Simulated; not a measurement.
# Ge2Lu2Au2, RPBE: a self-consistent calculation at fixed positions

Program: an electronic-structure code (development build), plane waves with its own PAW datasets. The cell is a known structure type with other elements put in, at an estimated volume, with no exact symmetry. It was generated, and needn't be a real material.

## Input

Lengths are in Å, energies in eV and positions fractional. Keys for the starting density, mixing and convergence are left out.

```yaml
crystal:
  lattice:
    - [4.24867671, 0.0234201, 0.04384899]
    - [-2.10405632, 3.76540266, 0.01510887]
    - [0.07125936, 0.06949201, 6.93806963]
  atoms:
    - { symbol: Ge, position: [0.259996, 0.672071, 0.284882] }
    - { symbol: Ge, position: [0.637803, 0.304812, 0.759336] }
    - { symbol: Lu, position: [0.047699, 0.95275, 0.962346] }
    - { symbol: Lu, position: [0.917458, 0.942889, 0.536475] }
    - { symbol: Au, position: [0.329192, 0.700653, 0.692403] }
    - { symbol: Au, position: [0.613297, 0.309528, 0.210406] }
kpoints:
  mp_grid: { grid: [5, 5, 3], shift: [0.0, 0.5, 0.5] }
magnetization:
  spin_polarized: false
scf:
  occupations: { method: methfessel_paxton, width: 0.0252 }
  lower_state_search: "off"
hamiltonian:
  pseudopotentials: { kind: paw }
  xc: rpbe
basis:
  ecutwfc: 420
```

## Result

- Free energy: -64418.6667 eV per cell, -10736.4444 eV per atom (its zero depends on the PAW datasets)
- Energy extrapolated to zero smearing: -64418.6666 eV per cell
- Valence electrons: 116
- k-points at the start of the run: 38
- Spin: not polarised

Electrons near each atom are the smooth valence density's integral over a sphere (radii in Å: Ge 1.40, Lu 1.40, Au 1.40). The spheres may overlap, only waves up to 11 Å⁻¹ are summed, and the values aren't ionic charges.

| Atom | Electrons |
|---|---|
| Ge 1 | 13.22 |
| Ge 2 | 13.50 |
| Lu 3 | 23.09 |
| Lu 4 | 23.26 |
| Au 5 | 18.42 |
| Au 6 | 18.08 |

Long-wave Fourier components of the smooth valence density, as the integral over the cell of the density times exp(-iG·r), in electrons:

| h k l | d, Å | Re | Im |
|---|---|---|---|
| 0 0 1 | 6.936 | -3.93 | 10.2 |
| 0 1 0 | 3.776 | 18.5 | 12.1 |
| 1 0 0 | 3.719 | 10.3 | -1.77 |
| 1 -1 0 | 3.686 | 6.17 | -14.5 |
| 0 0 2 | 3.468 | -8.00 | -9.03 |
| 0 1 1 | 3.344 | -5.76 | -0.74 |
| 1 0 1 | 3.316 | 0.87 | -0.02 |
| 0 1 -1 | 3.290 | 8.31 | -20.8 |
| 1 -1 1 | 3.266 | -3.44 | -13.6 |
| 1 -1 -1 | 3.244 | 4.96 | -27.3 |
| 1 0 -1 | 3.241 | 1.17 | -10.5 |
| 0 1 2 | 2.580 | 38.4 | 13.2 |
| 1 0 2 | 2.572 | 47.4 | 11.5 |
| 1 -1 2 | 2.536 | 48.2 | 2.15 |

This state isn't known to be the ground state.
